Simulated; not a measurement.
# PIn, Hartree-Fock: a self-consistent calculation at fixed positions

Program: an electronic-structure code (development build), plane waves with its own PAW datasets. The cell is a known structure type with other elements put in, at an estimated volume. It was generated, and needn't be a real material.

## Input

Lengths are in Å, energies in eV and positions fractional. Keys for the starting density, mixing and convergence are left out.

```yaml
crystal:
  lattice:
    - [0.0, 2.981513, 2.981513]
    - [2.981513, 0.0, 2.981513]
    - [2.981513, 2.981513, 0.0]
  atoms:
    - { symbol: P, position: [0.25, 0.25, 0.25] }
    - { symbol: In, position: [0.0, 0.0, 0.0] }
kpoints:
  mp_grid: { grid: [3, 3, 3], shift: [0, 0, 0] }
magnetization:
  spin_polarized: false
scf:
  occupations: { method: fermi_dirac, width: 0.0218 }
hamiltonian:
  pseudopotentials: { kind: paw }
  xc: hf
basis:
  ecutwfc: 420
```

## Result

The hybrid ran on the mesh above. Its free energy and density were then corrected to a 5×5×5 mesh, by adding the change that a PBE run showed between the two meshes.

- Free energy: -6282.9265 eV per cell, -3141.4632 eV per atom (its zero depends on the PAW datasets)
- Valence electrons: 18
- k-points at the start of the run: 4
- Spin: not polarised

Electrons near each atom are the smooth valence density's integral over a sphere (radii in Å: P 1.39, In 1.40). The spheres may overlap, only waves up to 11 Å⁻¹ are summed, and the values aren't ionic charges.

| Atom | Electrons |
|---|---|
| P 1 | 4.61 |
| In 2 | 11.42 |

Long-wave Fourier components of the smooth valence density, as its integral over the cell times exp(-iG·r), in electrons:

| h k l | d, Å | Re | Im |
|---|---|---|---|
| 1 1 1 | 3.443 | 8.38 | 2.42 |
| 0 0 1 | 3.443 | 8.38 | -2.42 |
| 0 1 0 | 3.443 | 8.38 | -2.42 |
| 1 0 0 | 3.443 | 8.38 | -2.42 |
| 0 1 1 | 2.982 | 5.73 | 0.00 |
| 1 0 1 | 2.982 | 5.73 | 0.00 |
| 1 1 0 | 2.982 | 5.73 | 0.00 |
| 1 1 2 | 2.108 | 5.57 | 0.00 |
| 1 2 1 | 2.108 | 5.57 | 0.00 |
| 1 -1 0 | 2.108 | 5.57 | 0.00 |
| 2 1 1 | 2.108 | 5.57 | 0.00 |
| 0 1 -1 | 2.108 | 5.57 | 0.00 |
| 1 0 -1 | 2.108 | 5.57 | 0.00 |
| 2 2 1 | 1.798 | 4.03 | 0.05 |

This state isn't known to be the ground state.
